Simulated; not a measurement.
# DyRu2Si2, PBE +U: a self-consistent calculation at fixed positions

Program: an electronic-structure code (development build), plane waves with its own PAW datasets. The cell is strained, with displaced atoms. It was generated, and needn't be a real material.

## Input

Lengths are in Å, energies in eV and positions fractional. Keys for the starting density, mixing and convergence are left out.

```yaml
crystal:
  lattice:
    - [0.086011, 4.110895, -0.101263]
    - [4.077996, 0.086011, -0.001321]
    - [2.083506, 2.213664, -4.815148]
  atoms:
    - { symbol: Dy, position: [0.024667, 0.939394, 0.001638], spin: 5.0 }
    - { symbol: Ru, position: [0.73451, 0.191244, 0.556819], spin: 2.0 }
    - { symbol: Ru, position: [0.317796, 0.738098, 0.467447], spin: 2.0 }
    - { symbol: Si, position: [0.343892, 0.334854, 0.254402] }
    - { symbol: Si, position: [0.673001, 0.616254, 0.675236] }
kpoints:
  mp_grid: { grid: [5, 5, 4], shift: [0.5, 0.0, 0.0] }
magnetization:
  spin_polarized: true
scf:
  occupations: { method: fermi_dirac, width: 0.0136 }
hamiltonian:
  pseudopotentials: { kind: paw }
  xc: pbe
  hubbard:
    projectors: all-electron-ortho-atomic
    sites: [{ species: Dy, l: f, u_eff: 4.76 }]
basis:
  ecutwfc: 420
```

## Result

- Free energy: -23635.9223 eV per cell, -4727.1845 eV per atom (its zero depends on the PAW datasets)
- Energy extrapolated to zero smearing: -23635.9217 eV per cell
- Valence electrons: 60
- k-points at the start of the run: 51
- Spin: collinear
- Total spin moment of the cell: about 5.1 μB

Electrons near each atom are the smooth valence density's integral over a sphere (radii in Å: Dy 1.40, Ru 1.40, Si 1.40). The spheres may overlap, only waves up to 11 Å⁻¹ are summed, and the values aren't ionic charges. The spin moments are the program's own, from other spheres that don't overlap.

| Atom | Electrons | Spin moment, μB |
|---|---|---|
| Dy 1 | 17.78 | 5.03 |
| Ru 2 | 15.85 | -0.01 |
| Ru 3 | 15.75 | 0.00 |
| Si 4 | 3.95 | 0.00 |
| Si 5 | 4.88 | 0.00 |

Eigenvalues of the Hubbard occupation matrices (spin up; spin down):

- Dy 1 4f: 1.00 1.00 1.00 1.00 1.00 1.00 1.00; 0.01 0.01 0.01 0.01 0.02 1.00 1.00

Long-wave Fourier components of the smooth valence density, as its integral over the cell times exp(-iG·r), in electrons:

| h k l | d, Å | Re | Im |
|---|---|---|---|
| 0 0 1 | 4.760 | -10.0 | 1.49 |
| 1 0 1 | 3.838 | 11.3 | -2.77 |
| 0 1 0 | 3.748 | 14.5 | 5.78 |
| 0 1 1 | 3.745 | 14.5 | 4.88 |
| 1 0 0 | 3.704 | 6.43 | -1.12 |
| 1 1 1 | 2.955 | -5.00 | 3.77 |
| 1 -1 0 | 2.833 | -4.85 | 0.45 |
| 1 0 2 | 2.572 | 16.5 | -3.03 |
| 1 1 2 | 2.550 | 26.6 | 0.56 |
| 0 1 -1 | 2.505 | 4.66 | 2.14 |
| 0 1 2 | 2.503 | 4.55 | 3.94 |
| 1 1 0 | 2.472 | 24.4 | 3.11 |
| 1 -1 1 | 2.472 | 22.8 | -12.4 |
| 1 0 -1 | 2.453 | 19.4 | -2.53 |

This state isn't known to be the ground state. An open f shell has many self-consistent states, and a run often ends in a higher one.
